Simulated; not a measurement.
# SrVO3, a composed functional: a self-consistent calculation at fixed positions

Program: an electronic-structure code (development build), plane waves with its own PAW datasets. The cell is strained, with displaced atoms. It was generated, and needn't be a real material.

## Input

Lengths are in Å, energies in eV and positions fractional. Keys for the starting density, mixing and convergence are left out.

```yaml
crystal:
  lattice:
    - [3.813818, -0.004273, -0.006552]
    - [-0.004273, 3.745578, 0.010491]
    - [-0.006552, 0.010491, 3.809213]
  atoms:
    - { symbol: Sr, position: [0.518066, 0.504963, 0.49802] }
    - { symbol: V, position: [0.004223, 0.010543, 0.004163], spin: 2.0 }
    - { symbol: O, position: [0.498348, 0.99781, 0.993894] }
    - { symbol: O, position: [0.994721, 0.506953, 0.013297] }
    - { symbol: O, position: [0.99014, 0.003558, 0.502591] }
kpoints:
  mp_grid: { grid: [5, 5, 5], shift: [0.5, 0.5, 0.0] }
magnetization:
  spin_polarized: true
scf:
  occupations: { method: fermi_dirac }
hamiltonian:
  pseudopotentials: { kind: paw }
  xc: { exchange: r2scan, correlation: pbesol }
basis:
  ecutwfc: 500
```

## Result

- Free energy: -8199.9798 eV per cell, -1639.9960 eV per atom (its zero depends on the PAW datasets)
- Energy extrapolated to zero smearing: -8199.9504 eV per cell
- Valence electrons: 41
- k-points at the start of the run: 63
- Spin: collinear
- Total spin moment of the cell: about 1.0 μB

Electrons near each atom are the smooth valence density's integral over a sphere (radii in Å: Sr 1.40, V 1.40, O 0.95). The spheres may overlap, only waves up to 11 Å⁻¹ are summed, and the values aren't ionic charges. The spin moments are the program's own, from other spheres that don't overlap.

| Atom | Electrons | Spin moment, μB |
|---|---|---|
| Sr 1 | 8.11 | 0.00 |
| V 2 | 13.75 | 0.79 |
| O 3 | 5.83 | -0.01 |
| O 4 | 5.84 | -0.03 |
| O 5 | 5.83 | -0.02 |

Long-wave Fourier components of the smooth valence density, as its integral over the cell times exp(-iG·r), in electrons:

| h k l | d, Å | Re | Im |
|---|---|---|---|
| 1 0 0 | 3.814 | 8.62 | 0.86 |
| 0 0 1 | 3.809 | 8.58 | -0.47 |
| 0 1 0 | 3.745 | 8.59 | -0.26 |
| 1 0 -1 | 2.700 | 7.31 | -0.24 |
| 1 0 1 | 2.691 | 7.30 | -1.42 |
| 0 1 1 | 2.678 | 7.30 | 0.14 |
| 1 -1 0 | 2.675 | 7.27 | 0.01 |
| 1 1 0 | 2.669 | 7.20 | -1.17 |
| 0 1 -1 | 2.663 | 7.25 | -0.72 |
| 1 -1 -1 | 2.196 | -6.93 | -0.08 |
| 1 1 1 | 2.188 | -6.95 | -0.35 |
| 1 1 -1 | 2.184 | -6.90 | -0.38 |
| 1 -1 1 | 2.183 | -6.91 | -0.05 |
| 2 0 0 | 1.907 | 15.8 | -0.12 |

This state isn't known to be the ground state.
